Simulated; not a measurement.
# Cl12Cs4V4Br, r2SCAN: a self-consistent calculation at fixed positions

Program: an electronic-structure code (development build), plane waves with its own PAW datasets. The cell is a crystal's, with a point defect. It was generated, and needn't be a real material.

## Input

Lengths are in Å, energies in eV and positions fractional. Keys for the starting density, mixing and convergence are left out.

```yaml
crystal:
  lattice:
    - [3.692445, 6.585999, -0.06915]
    - [-3.662459, 6.502073, 5.948338]
    - [3.693434, -6.653183, 6.123766]
  atoms:
    - { symbol: Cl, position: [0.157723, 0.206766, 0.04582] }
    - { symbol: Cl, position: [0.162652, 0.705196, 0.546955] }
    - { symbol: Cl, position: [0.844236, 0.52985, 0.219075] }
    - { symbol: Cl, position: [0.843174, 0.031576, 0.716544] }
    - { symbol: Cl, position: [0.686991, 0.205289, 0.049428] }
    - { symbol: Cl, position: [0.684694, 0.706022, 0.545045] }
    - { symbol: Cl, position: [0.846032, 0.296201, 0.456319] }
    - { symbol: Cl, position: [0.840425, 0.796838, 0.955261] }
    - { symbol: Cl, position: [0.149622, 0.968143, 0.277859] }
    - { symbol: Cl, position: [0.155788, 0.465515, 0.782311] }
    - { symbol: Cl, position: [0.312403, 0.297697, 0.455895] }
    - { symbol: Cl, position: [0.313697, 0.796429, 0.94894] }
    - { symbol: Cs, position: [0.661593, 0.956143, 0.288082] }
    - { symbol: Cs, position: [0.669492, 0.458121, 0.789219] }
    - { symbol: Cs, position: [0.332572, 0.538978, 0.205314] }
    - { symbol: Cs, position: [0.331457, 0.044601, 0.707452] }
    - { symbol: V, position: [0.999208, 0.002097, 0.000876] }
    - { symbol: V, position: [0.005015, 0.497686, 0.501495] }
    - { symbol: V, position: [0.997402, 0.252449, 0.253892] }
    - { symbol: V, position: [0.999216, 0.751791, 0.753113] }
    - { symbol: Br, position: [0.569324, 0.262836, 0.455082] }
kpoints:
  mp_grid: { grid: [3, 2, 2], shift: [0.0, 0.5, 0.5] }
magnetization:
  spin_polarized: false
scf:
  occupations: { method: fermi_dirac }
  lower_state_search: "off"
hamiltonian:
  pseudopotentials: { kind: paw }
  xc: r2scan
basis:
  ecutwfc: 500
```

## Result

- Free energy: -50231.5804 eV per cell, -2391.9800 eV per atom (its zero depends on the PAW datasets)
- Energy extrapolated to zero smearing: -50231.0626 eV per cell
- Valence electrons: 179
- k-points at the start of the run: 6
- Spin: not polarised

Electrons near each atom are the smooth valence density's integral over a sphere (radii in Å: Cl 1.28, Cs 1.40, V 1.40, Br 1.40). The spheres may overlap, only waves up to 11 Å⁻¹ are summed, and the values aren't ionic charges.

| Atom | Electrons |
|---|---|
| Cl 1 | 6.24 |
| Cl 2 | 6.23 |
| Cl 3 | 6.26 |
| Cl 4 | 6.27 |
| Cl 5 | 6.26 |
| Cl 6 | 6.25 |
| Cl 7 | 6.41 |
| Cl 8 | 6.24 |
| Cl 9 | 6.26 |
| Cl 10 | 6.25 |
| Cl 11 | 6.83 |
| Cl 12 | 6.25 |
| Cs 13 | 6.70 |
| Cs 14 | 6.68 |
| Cs 15 | 6.68 |
| Cs 16 | 6.67 |
| V 17 | 11.88 |
| V 18 | 11.93 |
| V 19 | 11.96 |
| V 20 | 11.88 |
| Br 21 | 7.04 |

Long-wave Fourier components of the smooth valence density, as the integral over the cell of the density times exp(-iG·r), in electrons:

| h k l | d, Å | Re | Im |
|---|---|---|---|
| 0 0 1 | 8.870 | -5.83 | -1.54 |
| 0 1 0 | 8.726 | -0.68 | -6.74 |
| 1 1 -1 | 6.580 | 45.1 | -3.33 |
| 1 0 -1 | 6.453 | 3.68 | -3.31 |
| 1 0 0 | 6.437 | 44.9 | 2.30 |
| 0 1 -1 | 6.424 | 51.6 | 5.55 |
| 1 1 0 | 6.347 | 2.56 | 4.58 |
| 0 1 1 | 6.035 | -1.04 | 5.87 |
| 1 1 -2 | 4.623 | 3.33 | 2.66 |
| 1 2 -1 | 4.544 | -2.16 | 3.00 |
| 1 0 -2 | 4.503 | -0.21 | 2.43 |
| 1 0 1 | 4.487 | 4.97 | -0.44 |
| 1 -1 0 | 4.485 | -1.65 | -2.96 |
| 0 0 2 | 4.435 | 1.12 | 1.96 |

This state isn't known to be the ground state.
